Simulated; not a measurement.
# SH2, a composed functional: a self-consistent calculation at fixed positions

Program: an electronic-structure code (development build), plane waves with its own PAW datasets. The system is an isolated atom, molecule or cluster in a periodic box.

## Input

Lengths are in Å, energies in eV and positions fractional. Keys for the starting density, mixing and convergence are left out.

```yaml
crystal:
  lattice:
    - [9.774495, 0.0, 0.0]
    - [0.0, 9.157506, 0.0]
    - [0.0, 0.0, 8.861808]
  atoms:
    - { symbol: S, position: [0.46009354, 0.43644942, 0.47476044] }
    - { symbol: H, position: [0.407583506, 0.564955453, 0.550439034] }
    - { symbol: H, position: [0.592416494, 0.435044547, 0.449560966] }
kpoints:
  mp_grid: { grid: [1, 1, 1], shift: [0, 0, 0] }
magnetization:
  spin_polarized: false
scf:
  occupations: { method: gaussian, width: 0.0138 }
hamiltonian:
  pseudopotentials: { kind: paw }
  xc:
    exchange: hjs_pbesol
    correlation: pbesol
    exx: { coeff: 0.227, omega: 0.243 }
basis:
  ecutwfc: 420
```

## Result

- Free energy: -921.1979 eV per cell, -307.0660 eV per atom (its zero depends on the PAW datasets)
- Valence electrons: 8
- k-points at the start of the run: 1
- Spin: not polarised

Electrons near each atom are the smooth valence density's integral over a sphere (radii in Å: S 1.32, H 0.66). The spheres may overlap, only waves up to 11 Å⁻¹ are summed, and the values aren't ionic charges.

| Atom | Electrons |
|---|---|
| S 1 | 5.56 |
| H 2 | 0.64 |
| H 3 | 0.77 |

Long-wave Fourier components of the smooth valence density, as its integral over the cell times exp(-iG·r), in electrons:

| h k l | d, Å | Re | Im |
|---|---|---|---|
| 1 0 0 | 9.774 | -7.01 | -1.44 |
| 0 1 0 | 9.158 | -6.77 | -2.22 |
| 0 0 1 | 8.862 | -7.10 | -0.89 |
| 1 1 0 | 6.683 | 5.72 | 3.18 |
| 1 -1 0 | 6.683 | 6.15 | -0.79 |
| 1 0 1 | 6.565 | 6.24 | 2.05 |
| 1 0 -1 | 6.565 | 6.23 | 0.48 |
| 0 1 1 | 6.368 | 5.58 | 2.75 |
| 0 1 -1 | 6.368 | 6.44 | 1.21 |
| 1 1 1 | 5.336 | -4.74 | -3.42 |
| 1 1 -1 | 5.336 | -5.45 | -2.21 |
| 1 -1 1 | 5.336 | -5.84 | -0.04 |
| 1 -1 -1 | 5.336 | -5.07 | 1.47 |
| 2 0 0 | 4.887 | 4.64 | 2.20 |

This state isn't known to be the ground state.
